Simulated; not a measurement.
# InCe3N, PBE +U: a self-consistent calculation at fixed positions

Program: an electronic-structure code (development build), plane waves with its own PAW datasets. The cell is a known structure type with other elements put in, then strained and with its atoms displaced. It was generated, and needn't be a real material.

## Input

Lengths are in Å, energies in eV and positions fractional. Keys for the starting density, mixing and convergence are left out.

```yaml
crystal:
  lattice:
    - [4.778058, 0.01444, -0.015751]
    - [0.01444, 4.754763, -0.027708]
    - [-0.015751, -0.027708, 4.886154]
  atoms:
    - { symbol: In, position: [0.991421, 0.969598, 0.019049] }
    - { symbol: Ce, position: [0.479762, 0.548439, 0.008838] }
    - { symbol: Ce, position: [0.981303, 0.506601, 0.566145] }
    - { symbol: Ce, position: [0.478258, 0.988447, 0.5258] }
    - { symbol: "N", position: [0.460304, 0.483616, 0.545611] }
kpoints:
  mp_grid: { grid: [4, 4, 4], shift: [0.5, 0.5, 0.0] }
magnetization:
  spin_polarized: true
scf:
  occupations: { method: fermi_dirac, width: 0.0106 }
hamiltonian:
  pseudopotentials: { kind: paw }
  xc: pbe
  hubbard:
    projectors: all-electron-ortho-atomic
    sites: [{ species: Ce, l: f, u_eff: 6.66 }]
basis:
  ecutwfc: 420
```

## Result

- Free energy: -25708.5455 eV per cell, -5141.7091 eV per atom (its zero depends on the PAW datasets)
- Energy extrapolated to zero smearing: -25708.5453 eV per cell
- Valence electrons: 54
- k-points at the start of the run: 32
- Spin: collinear
- Total spin moment of the cell: about 3.2 μB

Electrons near each atom are the smooth valence density's integral over a sphere (radii in Å: In 1.40, Ce 1.40, N 1.02). The spheres may overlap, only waves up to 11 Å⁻¹ are summed, and the values aren't ionic charges. The spin moments are the program's own, from other spheres that don't overlap.

| Atom | Electrons | Spin moment, μB |
|---|---|---|
| In 1 | 11.68 | -0.02 |
| Ce 2 | 9.58 | 0.93 |
| Ce 3 | 9.58 | 0.92 |
| Ce 4 | 9.56 | 0.94 |
| N 5 | 5.02 | -0.02 |

Long-wave Fourier components of the smooth valence density, as its integral over the cell times exp(-iG·r), in electrons:

| h k l | d, Å | Re | Im |
|---|---|---|---|
| 0 0 1 | 4.886 | -1.24 | 4.18 |
| 1 0 0 | 4.778 | -1.85 | -1.71 |
| 0 1 0 | 4.755 | -1.88 | 4.81 |
| 0 1 -1 | 3.427 | 5.99 | 6.19 |
| 1 0 -1 | 3.427 | 6.66 | 1.23 |
| 1 0 1 | 3.405 | 6.93 | 0.38 |
| 0 1 1 | 3.388 | 6.40 | -0.11 |
| 1 1 0 | 3.380 | 6.25 | 0.83 |
| 1 -1 0 | 3.360 | 6.12 | 0.47 |
| 1 1 -1 | 2.797 | 15.3 | 3.42 |
| 1 -1 1 | 2.773 | 15.0 | -1.26 |
| 1 -1 -1 | 2.764 | 14.7 | 3.35 |
| 1 1 1 | 2.764 | 15.2 | -1.35 |
| 0 0 2 | 2.443 | 16.2 | -6.57 |

This state isn't known to be the ground state. An open f shell has many self-consistent states, and a run often ends in a higher one.
